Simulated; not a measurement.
# Ho2O2Cl2, a composed functional: a self-consistent calculation at fixed positions

Program: an electronic-structure code (development build), plane waves with its own PAW datasets. The cell is a known structure type with other elements put in, at an estimated volume. It was generated, and needn't be a real material.

## Input

Lengths are in Å, energies in eV and positions fractional. Keys for the starting density, mixing and convergence are left out.

```yaml
crystal:
  lattice:
    - [3.86608249, 0.0, 0.0]
    - [0.0, 3.86608249, 0.0]
    - [0.0, 0.0, 6.86381242]
  atoms:
    - { symbol: Ho, position: [0.0, 0.5, 0.164] }
    - { symbol: Ho, position: [0.5, 0.0, 0.836] }
    - { symbol: O, position: [0.0, 0.0, 0.0] }
    - { symbol: O, position: [0.5, 0.5, 0.0] }
    - { symbol: Cl, position: [0.0, 0.5, 0.635] }
    - { symbol: Cl, position: [0.5, 0.0, 0.365] }
kpoints:
  mp_grid: { grid: [5, 5, 3], shift: [0.5, 0.5, 0.5] }
magnetization:
  spin_polarized: false
scf:
  occupations: { method: gaussian, width: 0.141 }
  lower_state_search: "off"
hamiltonian:
  pseudopotentials: { kind: paw }
  xc:
    exchange: { pbe: { weight: 1.0, kappa: 0.834, mu: 0.2132 } }
    correlation: { pbe: { weight: 1.0, beta: 0.0343 } }
basis:
  ecutwfc: 420
```

## Result

- Free energy: -25981.2412 eV per cell, -4330.2069 eV per atom (its zero depends on the PAW datasets)
- Energy extrapolated to zero smearing: -25981.0008 eV per cell
- Valence electrons: 68
- k-points at the start of the run: 12
- Spin: not polarised

Electrons near each atom are the smooth valence density's integral over a sphere (radii in Å: Ho 1.40, O 0.95, Cl 1.28). The spheres may overlap, only waves up to 11 Å⁻¹ are summed, and the values aren't ionic charges.

| Atom | Electrons |
|---|---|
| Ho 1 | 19.02 |
| Ho 2 | 19.02 |
| O 3 | 5.72 |
| O 4 | 5.72 |
| Cl 5 | 6.24 |
| Cl 6 | 6.24 |

Long-wave Fourier components of the smooth valence density, as its integral over the cell times exp(-iG·r), in electrons:

| h k l | d, Å | Re | Im |
|---|---|---|---|
| 0 0 1 | 6.864 | 22.7 | 0.00 |
| 0 0 2 | 3.432 | -5.05 | 0.00 |
| 0 1 1 | 3.369 | 0.00 | 18.7 |
| 0 1 -1 | 3.369 | 0.00 | -18.7 |
| 1 0 1 | 3.369 | 0.00 | -18.7 |
| 1 0 -1 | 3.369 | 0.00 | 18.7 |
| 1 1 0 | 2.734 | -22.9 | 0.00 |
| 1 -1 0 | 2.734 | -22.9 | 0.00 |
| 0 1 2 | 2.567 | 0.00 | 26.7 |
| 0 1 -2 | 2.567 | 0.00 | -26.7 |
| 1 0 2 | 2.567 | 0.00 | -26.7 |
| 1 0 -2 | 2.567 | 0.00 | 26.7 |
| 1 1 1 | 2.540 | -0.76 | 0.00 |
| 1 1 -1 | 2.540 | -0.76 | 0.00 |

This state isn't known to be the ground state.
